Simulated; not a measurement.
# Cl8Ba4, PBEsol: a self-consistent calculation at fixed positions

Program: an electronic-structure code (development build), plane waves with its own PAW datasets. The cell matches entry 1527182 of the Crystallography Open Database, at 1.032 times its volume per atom.

## Input

Lengths are in Å, energies in eV and positions fractional. Keys for the starting density, mixing and convergence are left out.

```yaml
crystal:
  lattice:
    - [7.94764235, 0.0, 0.0]
    - [0.0, 4.7807115, 0.0]
    - [0.0, 0.0, 9.51999219]
  atoms:
    - { symbol: Cl, position: [0.1504, 0.25, 0.413] }
    - { symbol: Cl, position: [0.3496, 0.75, 0.913] }
    - { symbol: Cl, position: [0.6504, 0.25, 0.087] }
    - { symbol: Cl, position: [0.8496, 0.75, 0.587] }
    - { symbol: Ba, position: [0.2514, 0.25, 0.1209] }
    - { symbol: Ba, position: [0.2486, 0.75, 0.6209] }
    - { symbol: Ba, position: [0.7514, 0.25, 0.3791] }
    - { symbol: Ba, position: [0.7486, 0.75, 0.8791] }
    - { symbol: Cl, position: [0.029, 0.25, 0.8392] }
    - { symbol: Cl, position: [0.471, 0.75, 0.3392] }
    - { symbol: Cl, position: [0.529, 0.25, 0.6608] }
    - { symbol: Cl, position: [0.971, 0.75, 0.1608] }
kpoints:
  mp_grid: { grid: [3, 4, 2], shift: [0.0, 0.0, 0.5] }
magnetization:
  spin_polarized: false
scf:
  occupations: { method: fermi_dirac }
  lower_state_search: "off"
hamiltonian:
  pseudopotentials: { kind: paw }
  xc: pbesol
basis:
  ecutwfc: 420
```

## Result

- Free energy: -31967.4904 eV per cell, -2663.9575 eV per atom (its zero depends on the PAW datasets)
- Energy extrapolated to zero smearing: -31967.4904 eV per cell
- Valence electrons: 96
- k-points at the start of the run: 6
- Spin: not polarised

Electrons near each atom are the smooth valence density's integral over a sphere (radii in Å: Cl 1.28, Ba 1.40). The spheres may overlap, only waves up to 11 Å⁻¹ are summed, and the values aren't ionic charges.

| Atom | Electrons |
|---|---|
| Cl 1 | 6.24 |
| Cl 2 | 6.24 |
| Cl 3 | 6.24 |
| Cl 4 | 6.24 |
| Ba 5 | 7.31 |
| Ba 6 | 7.31 |
| Ba 7 | 7.31 |
| Ba 8 | 7.31 |
| Cl 9 | 6.18 |
| Cl 10 | 6.18 |
| Cl 11 | 6.18 |
| Cl 12 | 6.18 |

Long-wave Fourier components of the smooth valence density, as its integral over the cell times exp(-iG·r), in electrons:

| h k l | d, Å | Re | Im |
|---|---|---|---|
| 1 0 1 | 6.101 | 0.39 | 0.00 |
| 1 0 -1 | 6.101 | 0.39 | 0.00 |
| 0 0 2 | 4.760 | 1.85 | 0.00 |
| 0 1 1 | 4.272 | -8.53 | 0.00 |
| 0 1 -1 | 4.272 | 8.53 | 0.00 |
| 1 0 2 | 4.084 | -3.58 | 0.00 |
| 1 0 -2 | 4.084 | 3.58 | 0.00 |
| 2 0 0 | 3.974 | -8.46 | 0.00 |
| 1 1 1 | 3.763 | -3.01 | 0.00 |
| 1 1 -1 | 3.763 | -3.01 | 0.00 |
| 1 -1 1 | 3.763 | 3.01 | 0.00 |
| 1 -1 -1 | 3.763 | 3.01 | 0.00 |
| 2 0 1 | 3.667 | -3.34 | 0.00 |
| 2 0 -1 | 3.667 | 3.34 | 0.00 |

This state isn't known to be the ground state.
